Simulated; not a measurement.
# Tl4, PBE: a self-consistent calculation at fixed positions

Program: an electronic-structure code (development build), plane waves with its own PAW datasets. The cell is strained, with displaced atoms. It was generated, and needn't be a real material.

## Input

Lengths are in Å, energies in eV and positions fractional. Keys for the starting density, mixing and convergence are left out.

```yaml
crystal:
  lattice:
    - [5.043756, 2.969207, 0.031025]
    - [-1.755899, 3.098501, 0.058378]
    - [1.622064, 3.128995, 5.588497]
  atoms:
    - { symbol: Tl, position: [0.995734, 0.39851, 0.310471] }
    - { symbol: Tl, position: [0.529481, 0.845617, 0.272709] }
    - { symbol: Tl, position: [0.518571, 0.130022, 0.676721] }
    - { symbol: Tl, position: [0.94022, 0.647447, 0.803013] }
kpoints:
  mp_grid: { grid: [4, 5, 3], shift: [0.0, 0.0, 0.0] }
magnetization:
  spin_polarized: false
scf:
  occupations: { method: fermi_dirac }
  lower_state_search: "off"
hamiltonian:
  pseudopotentials: { kind: paw }
  xc: pbe
basis:
  ecutwfc: 420
```

## Result

- Free energy: -45775.6573 eV per cell, -11443.9143 eV per atom (its zero depends on the PAW datasets)
- Energy extrapolated to zero smearing: -45775.6266 eV per cell
- Valence electrons: 52
- k-points at the start of the run: 31
- Spin: not polarised

Electrons near each atom are the smooth valence density's integral over a sphere (radii in Å: Tl 1.40). The spheres may overlap, only waves up to 11 Å⁻¹ are summed, and the values aren't ionic charges.

| Atom | Electrons |
|---|---|
| Tl 1 | 11.33 |
| Tl 2 | 11.29 |
| Tl 3 | 11.35 |
| Tl 4 | 11.25 |

Long-wave Fourier components of the smooth valence density, as its integral over the cell times exp(-iG·r), in electrons:

| h k l | d, Å | Re | Im |
|---|---|---|---|
| 0 0 1 | 5.541 | -6.61 | -0.82 |
| 1 0 1 | 5.196 | 2.76 | 0.68 |
| 1 0 0 | 5.153 | -0.47 | 7.05 |
| 0 1 1 | 3.422 | -0.95 | 7.22 |
| 0 1 0 | 3.357 | -1.19 | 2.32 |
| 1 0 2 | 3.138 | -0.84 | 8.83 |
| 1 0 -1 | 3.110 | 5.42 | -0.05 |
| 1 1 1 | 3.063 | -14.9 | 1.67 |
| 1 -1 0 | 3.019 | -15.7 | -0.84 |
| 2 0 1 | 2.926 | -9.65 | 0.48 |
| 0 0 2 | 2.771 | -19.3 | 4.98 |
| 1 1 2 | 2.720 | 19.8 | -3.49 |
| 1 -1 -1 | 2.677 | -13.9 | -3.59 |
| 1 1 0 | 2.643 | -17.4 | 0.01 |

This state isn't known to be the ground state.
